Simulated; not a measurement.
# I2Ag5S4Ir, PBE: a self-consistent calculation at fixed positions

Program: an electronic-structure code (development build), plane waves with its own PAW datasets. The cell is disordered. It was generated, and needn't be a real material.

## Input

Lengths are in Å, energies in eV and positions fractional. Keys for the starting density, mixing and convergence are left out.

```yaml
crystal:
  lattice:
    - [6.871129, -0.86237, 0.474913]
    - [-0.54864, 7.343976, -0.997773]
    - [-0.222313, 0.450699, 6.394688]
  atoms:
    - { symbol: I, position: [0.751246, 0.643331, 0.179199] }
    - { symbol: I, position: [0.376797, 0.408432, 0.981537] }
    - { symbol: Ag, position: [0.035363, 0.959118, 0.417086] }
    - { symbol: Ag, position: [0.481855, 0.032154, 0.098115] }
    - { symbol: Ag, position: [0.781961, 0.170049, 0.725271] }
    - { symbol: Ag, position: [0.969898, 0.593002, 0.668975] }
    - { symbol: S, position: [0.361452, 0.113489, 0.676566] }
    - { symbol: S, position: [0.235722, 0.687717, 0.225507] }
    - { symbol: Ag, position: [0.973673, 0.323915, 0.230689] }
    - { symbol: S, position: [0.066051, 0.014317, 0.950579] }
    - { symbol: S, position: [0.640096, 0.776316, 0.796223] }
    - { symbol: Ir, position: [0.424874, 0.48921, 0.508044] }
kpoints:
  mp_grid: { grid: [3, 3, 3], shift: [0.5, 0.0, 0.5] }
magnetization:
  spin_polarized: false
scf:
  occupations: { method: fermi_dirac }
  lower_state_search: "off"
hamiltonian:
  pseudopotentials: { kind: paw }
  xc: pbe
basis:
  ecutwfc: 420
```

## Result

- Free energy: -68512.1299 eV per cell, -5709.3442 eV per atom (its zero depends on the PAW datasets)
- Energy extrapolated to zero smearing: -68511.9776 eV per cell
- Valence electrons: 170
- k-points at the start of the run: 14
- Spin: not polarised

Electrons near each atom are the smooth valence density's integral over a sphere (radii in Å: I 1.40, Ag 1.40, S 1.32, Ir 1.40). The spheres may overlap, only waves up to 11 Å⁻¹ are summed, and the values aren't ionic charges.

| Atom | Electrons |
|---|---|
| I 1 | 14.94 |
| I 2 | 14.92 |
| Ag 3 | 17.80 |
| Ag 4 | 17.76 |
| Ag 5 | 17.78 |
| Ag 6 | 17.74 |
| S 7 | 4.98 |
| S 8 | 5.01 |
| Ag 9 | 17.78 |
| S 10 | 4.97 |
| S 11 | 4.97 |
| Ir 12 | 15.34 |

Long-wave Fourier components of the smooth valence density, as its integral over the cell times exp(-iG·r), in electrons:

| h k l | d, Å | Re | Im |
|---|---|---|---|
| 0 1 0 | 7.262 | -9.50 | -11.7 |
| 1 0 0 | 6.793 | 11.8 | 7.84 |
| 0 0 1 | 6.402 | 1.02 | -8.61 |
| 1 -1 0 | 5.559 | 5.88 | -1.92 |
| 0 1 -1 | 4.946 | 0.10 | -7.69 |
| 1 0 1 | 4.689 | -34.2 | -2.77 |
| 0 1 1 | 4.670 | 10.1 | -10.6 |
| 1 0 -1 | 4.630 | -16.9 | 4.09 |
| 1 1 0 | 4.522 | -0.55 | 6.22 |
| 1 -1 1 | 4.316 | -9.01 | -7.01 |
| 1 -1 -1 | 4.088 | -8.80 | 12.8 |
| 1 1 -1 | 3.743 | -2.15 | -12.3 |
| 1 1 1 | 3.646 | -52.9 | 4.71 |
| 0 2 0 | 3.631 | 26.6 | -16.6 |

This state isn't known to be the ground state.
